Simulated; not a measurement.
# AuF4, PBE: a self-consistent calculation at fixed positions

Program: an electronic-structure code (development build), plane waves with its own PAW datasets. The system is an isolated atom, molecule or cluster in a periodic box.

## Input

Lengths are in Å, energies in eV and positions fractional. Keys for the starting density, mixing and convergence are left out.

```yaml
crystal:
  lattice:
    - [11.771702, 0.0, 0.0]
    - [0.0, 11.771702, 0.0]
    - [0.0, 0.0, 11.771702]
  atoms:
    - { symbol: Au, position: [0.5, 0.5, 0.5] }
    - { symbol: F, position: [0.593583573, 0.593583573, 0.593583573] }
    - { symbol: F, position: [0.593583573, 0.406416427, 0.406416427] }
    - { symbol: F, position: [0.406416427, 0.593583573, 0.406416427] }
    - { symbol: F, position: [0.406416427, 0.406416427, 0.593583573] }
  symmetry: { detect: false, time_reversal: true }
kpoints:
  mp_grid: { grid: [1, 1, 1], shift: [0.0, 0.0, 0.0] }
magnetization:
  spin_polarized: false
scf:
  occupations: { method: fermi_dirac }
  lower_state_search: "off"
hamiltonian:
  pseudopotentials: { kind: paw }
  xc: pbe
basis:
  ecutwfc: 420
```

## Result

- Free energy: -16372.9094 eV per cell, -3274.5819 eV per atom (its zero depends on the PAW datasets)
- Energy extrapolated to zero smearing: -16372.7014 eV per cell
- Valence electrons: 47
- k-points at the start of the run: 1
- Spin: not polarised

Electrons near each atom are the smooth valence density's integral over a sphere (radii in Å: Au 1.40, F 0.96). The spheres may overlap, only waves up to 11 Å⁻¹ are summed, and the values aren't ionic charges.

| Atom | Electrons |
|---|---|
| Au 1 | 18.22 |
| F 2 | 6.61 |
| F 3 | 6.61 |
| F 4 | 6.61 |
| F 5 | 6.61 |

Long-wave Fourier components of the smooth valence density, as its integral over the cell times exp(-iG·r), in electrons:

| h k l | d, Å | Re | Im |
|---|---|---|---|
| 0 0 1 | 11.772 | -41.1 | 0.00 |
| 0 1 0 | 11.772 | -41.1 | 0.00 |
| 1 0 0 | 11.772 | -41.1 | 0.00 |
| 0 1 1 | 8.324 | 36.2 | 0.00 |
| 0 1 -1 | 8.324 | 36.2 | 0.00 |
| 1 0 1 | 8.324 | 36.2 | 0.00 |
| 1 0 -1 | 8.324 | 36.2 | 0.00 |
| 1 1 0 | 8.324 | 36.2 | 0.00 |
| 1 -1 0 | 8.324 | 36.2 | 0.00 |
| 1 1 1 | 6.796 | -32.1 | -4.64 |
| 1 1 -1 | 6.796 | -32.1 | 4.64 |
| 1 -1 1 | 6.796 | -32.1 | 4.64 |
| 1 -1 -1 | 6.796 | -32.1 | -4.64 |
| 0 0 2 | 5.886 | 26.2 | 0.00 |

This state isn't known to be the ground state.
